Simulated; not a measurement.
# Cu2C2O6, PBE: a self-consistent calculation at fixed positions

Program: an electronic-structure code (development build), plane waves with its own PAW datasets. The cell is strained, with displaced atoms. It was generated, and needn't be a real material.

## Input

Lengths are in Å, energies in eV and positions fractional. Keys for the starting density, mixing and convergence are left out.

```yaml
crystal:
  lattice:
    - [4.765511, 0.000189, 0.003999]
    - [-2.382591, 4.137916, -0.004686]
    - [0.004193, -2.762007, 5.142469]
  atoms:
    - { symbol: Cu, position: [0.989278, 0.98016, 0.998287], spin: 1.0 }
    - { symbol: Cu, position: [0.507879, 0.041092, 0.501834], spin: 1.0 }
    - { symbol: C, position: [0.250507, 0.49567, 0.744011] }
    - { symbol: C, position: [0.768336, 0.530922, 0.247208] }
    - { symbol: O, position: [0.490013, 0.5037, 0.74827] }
    - { symbol: O, position: [0.267277, 0.769897, 0.769072] }
    - { symbol: O, position: [0.962557, 0.216062, 0.745423] }
    - { symbol: O, position: [0.483748, 0.480083, 0.242143] }
    - { symbol: O, position: [0.730341, 0.216975, 0.238785] }
    - { symbol: O, position: [0.019205, 0.756567, 0.222506] }
kpoints:
  mp_grid: { grid: [5, 5, 4], shift: [0.0, 0.5, 0.0] }
magnetization:
  spin_polarized: true
scf:
  occupations: { method: fermi_dirac }
hamiltonian:
  pseudopotentials: { kind: paw }
  xc: pbe
basis:
  ecutwfc: 420
```

## Result

- Free energy: -17149.5020 eV per cell, -1714.9502 eV per atom (its zero depends on the PAW datasets)
- Energy extrapolated to zero smearing: -17149.4266 eV per cell
- Valence electrons: 82
- k-points at the start of the run: 51
- Spin: collinear
- Total spin moment of the cell: about 1.7 μB

Electrons near each atom are the smooth valence density's integral over a sphere (radii in Å: Cu 1.40, C 1.06, O 0.95). The spheres may overlap, only waves up to 11 Å⁻¹ are summed, and the values aren't ionic charges. The spin moments are the program's own, from other spheres that don't overlap.

| Atom | Electrons | Spin moment, μB |
|---|---|---|
| Cu 1 | 18.28 | 0.53 |
| Cu 2 | 18.21 | 0.50 |
| C 3 | 6.81 | 0.00 |
| C 4 | 6.09 | 0.00 |
| O 5 | 6.23 | 0.04 |
| O 6 | 6.03 | 0.07 |
| O 7 | 5.82 | 0.10 |
| O 8 | 5.95 | 0.07 |
| O 9 | 5.78 | 0.14 |
| O 10 | 6.06 | 0.04 |

Long-wave Fourier components of the smooth valence density, as its integral over the cell times exp(-iG·r), in electrons:

| h k l | d, Å | Re | Im |
|---|---|---|---|
| 0 0 1 | 5.141 | 1.97 | 0.47 |
| 0 1 -1 | 3.998 | 0.60 | 6.60 |
| 1 0 0 | 3.990 | -1.07 | 1.58 |
| 1 -1 0 | 3.987 | 0.04 | -3.48 |
| 0 1 0 | 3.644 | 18.8 | -1.98 |
| 1 -1 1 | 3.644 | 15.4 | 1.35 |
| 1 0 -1 | 3.639 | 18.8 | 0.23 |
| 0 1 -2 | 2.823 | 37.8 | -2.19 |
| 1 0 1 | 2.819 | 38.9 | -0.25 |
| 1 -1 -1 | 2.815 | 39.1 | 1.03 |
| 0 0 2 | 2.570 | 0.00 | -1.88 |
| 1 -1 2 | 2.474 | -0.76 | -4.40 |
| 0 1 1 | 2.471 | 0.13 | 6.47 |
| 1 0 -2 | 2.470 | -0.18 | 2.24 |

This state isn't known to be the ground state.
